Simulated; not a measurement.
# Cl2O4Sr2Bi2, PBE: a self-consistent calculation at fixed positions

Program: an electronic-structure code (development build), plane waves with its own PAW datasets. The cell is a known structure type with other elements put in, then strained and with its atoms displaced. It was generated, and needn't be a real material.

## Input

Lengths are in Å, energies in eV and positions fractional. Keys for the starting density, mixing and convergence are left out.

```yaml
crystal:
  lattice:
    - [5.588811, -0.129842, 0.044264]
    - [2.944035, -6.424055, -0.079663]
    - [-0.043239, -0.086288, -5.543875]
  atoms:
    - { symbol: Cl, position: [0.746359, 0.510117, 0.747957] }
    - { symbol: Cl, position: [0.247268, 0.485066, 0.254197] }
    - { symbol: O, position: [0.25446, 0.994566, 0.010076] }
    - { symbol: O, position: [0.762439, 0.99957, 0.497507] }
    - { symbol: O, position: [0.75291, 0.003059, 0.002553] }
    - { symbol: O, position: [0.23691, 0.002435, 0.504004] }
    - { symbol: Sr, position: [0.406331, 0.188865, 0.750872] }
    - { symbol: Sr, position: [0.580917, 0.815204, 0.265768] }
    - { symbol: Bi, position: [0.072959, 0.848619, 0.760795] }
    - { symbol: Bi, position: [0.943308, 0.143491, 0.259568] }
kpoints:
  mp_grid: { grid: [4, 3, 3], shift: [0.5, 0.0, 0.0] }
magnetization:
  spin_polarized: false
scf:
  occupations: { method: fermi_dirac }
  lower_state_search: "off"
hamiltonian:
  pseudopotentials: { kind: paw }
  xc: pbe
basis:
  ecutwfc: 420
```

## Result

- Free energy: -36318.9308 eV per cell, -3631.8931 eV per atom (its zero depends on the PAW datasets)
- Energy extrapolated to zero smearing: -36318.9308 eV per cell
- Valence electrons: 88
- k-points at the start of the run: 18
- Spin: not polarised

Electrons near each atom are the smooth valence density's integral over a sphere (radii in Å: Cl 1.28, O 0.95, Sr 1.40, Bi 1.40). The spheres may overlap, only waves up to 11 Å⁻¹ are summed, and the values aren't ionic charges.

| Atom | Electrons |
|---|---|
| Cl 1 | 6.19 |
| Cl 2 | 6.19 |
| O 3 | 5.77 |
| O 4 | 5.76 |
| O 5 | 5.73 |
| O 6 | 5.82 |
| Sr 7 | 8.23 |
| Sr 8 | 8.30 |
| Bi 9 | 12.89 |
| Bi 10 | 13.04 |

Long-wave Fourier components of the smooth valence density, as its integral over the cell times exp(-iG·r), in electrons:

| h k l | d, Å | Re | Im |
|---|---|---|---|
| 0 1 0 | 6.351 | 32.0 | 0.11 |
| 0 0 1 | 5.541 | -0.82 | -0.39 |
| 1 1 0 | 5.203 | 8.34 | -0.88 |
| 1 0 0 | 5.025 | 9.37 | -1.49 |
| 0 1 1 | 4.244 | -5.54 | -0.35 |
| 0 1 -1 | 4.111 | 5.46 | 1.50 |
| 1 1 -1 | 3.798 | 7.30 | 0.56 |
| 1 1 1 | 3.788 | -7.18 | 1.28 |
| 1 0 -1 | 3.775 | -4.84 | -0.36 |
| 1 0 1 | 3.672 | 4.13 | -1.05 |
| 1 2 0 | 3.453 | 6.85 | 0.07 |
| 1 -1 0 | 3.300 | 6.51 | -0.17 |
| 0 2 0 | 3.176 | 14.6 | 0.20 |
| 1 2 1 | 2.952 | -31.5 | 1.04 |

This state isn't known to be the ground state.
